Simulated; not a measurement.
# LaB6, PBE: a self-consistent calculation at fixed positions

Program: an electronic-structure code (development build), plane waves with its own PAW datasets. The cell is strained, with displaced atoms. It was generated, and needn't be a real material.

## Input

Lengths are in Å, energies in eV and positions fractional. Keys for the starting density, mixing and convergence are left out.

```yaml
crystal:
  lattice:
    - [4.166057, 0.065032, -0.07769]
    - [0.065032, 4.096847, 0.021318]
    - [-0.07769, 0.021318, 4.260091]
  atoms:
    - { symbol: La, position: [0.999505, 0.00214, 0.008811] }
    - { symbol: B, position: [0.197433, 0.482877, 0.485865] }
    - { symbol: B, position: [0.504844, 0.212879, 0.526063] }
    - { symbol: B, position: [0.791208, 0.500065, 0.485238] }
    - { symbol: B, position: [0.502483, 0.772443, 0.459419] }
    - { symbol: B, position: [0.498235, 0.483779, 0.17159] }
    - { symbol: B, position: [0.484058, 0.490274, 0.798886] }
kpoints:
  mp_grid: { grid: [4, 5, 4], shift: [0.5, 0.5, 0.5] }
magnetization:
  spin_polarized: false
scf:
  occupations: { method: cold, width: 0.0162 }
  lower_state_search: "off"
hamiltonian:
  pseudopotentials: { kind: paw }
  xc: pbe
basis:
  ecutwfc: 420
```

## Result

- Free energy: -7188.3831 eV per cell, -1026.9119 eV per atom (its zero depends on the PAW datasets)
- Energy extrapolated to zero smearing: -7188.3831 eV per cell
- Valence electrons: 29
- k-points at the start of the run: 40
- Spin: not polarised

Electrons near each atom are the smooth valence density's integral over a sphere (radii in Å: La 1.40, B 1.15). The spheres may overlap, only waves up to 11 Å⁻¹ are summed, and the values aren't ionic charges.

| Atom | Electrons |
|---|---|
| La 1 | 8.20 |
| B 2 | 3.55 |
| B 3 | 3.61 |
| B 4 | 3.62 |
| B 5 | 3.56 |
| B 6 | 3.54 |
| B 7 | 3.61 |

Long-wave Fourier components of the smooth valence density, as its integral over the cell times exp(-iG·r), in electrons:

| h k l | d, Å | Re | Im |
|---|---|---|---|
| 0 0 1 | 4.258 | -0.29 | -0.78 |
| 1 0 0 | 4.162 | -0.77 | -0.07 |
| 0 1 0 | 4.095 | -1.19 | -0.60 |
| 1 0 -1 | 3.033 | 4.80 | 0.14 |
| 0 1 1 | 2.968 | 5.58 | -0.08 |
| 1 1 0 | 2.967 | 5.20 | 0.25 |
| 0 1 -1 | 2.935 | 4.43 | 0.07 |
| 1 0 1 | 2.923 | 4.71 | -0.43 |
| 1 -1 0 | 2.874 | 5.14 | 0.04 |
| 1 1 -1 | 2.455 | 5.08 | 0.14 |
| 1 -1 -1 | 2.420 | 3.87 | 0.03 |
| 1 1 1 | 2.413 | 3.83 | 0.14 |
| 1 -1 1 | 2.346 | 4.10 | -0.01 |
| 0 0 2 | 2.129 | 3.49 | 0.00 |

This state isn't known to be the ground state.
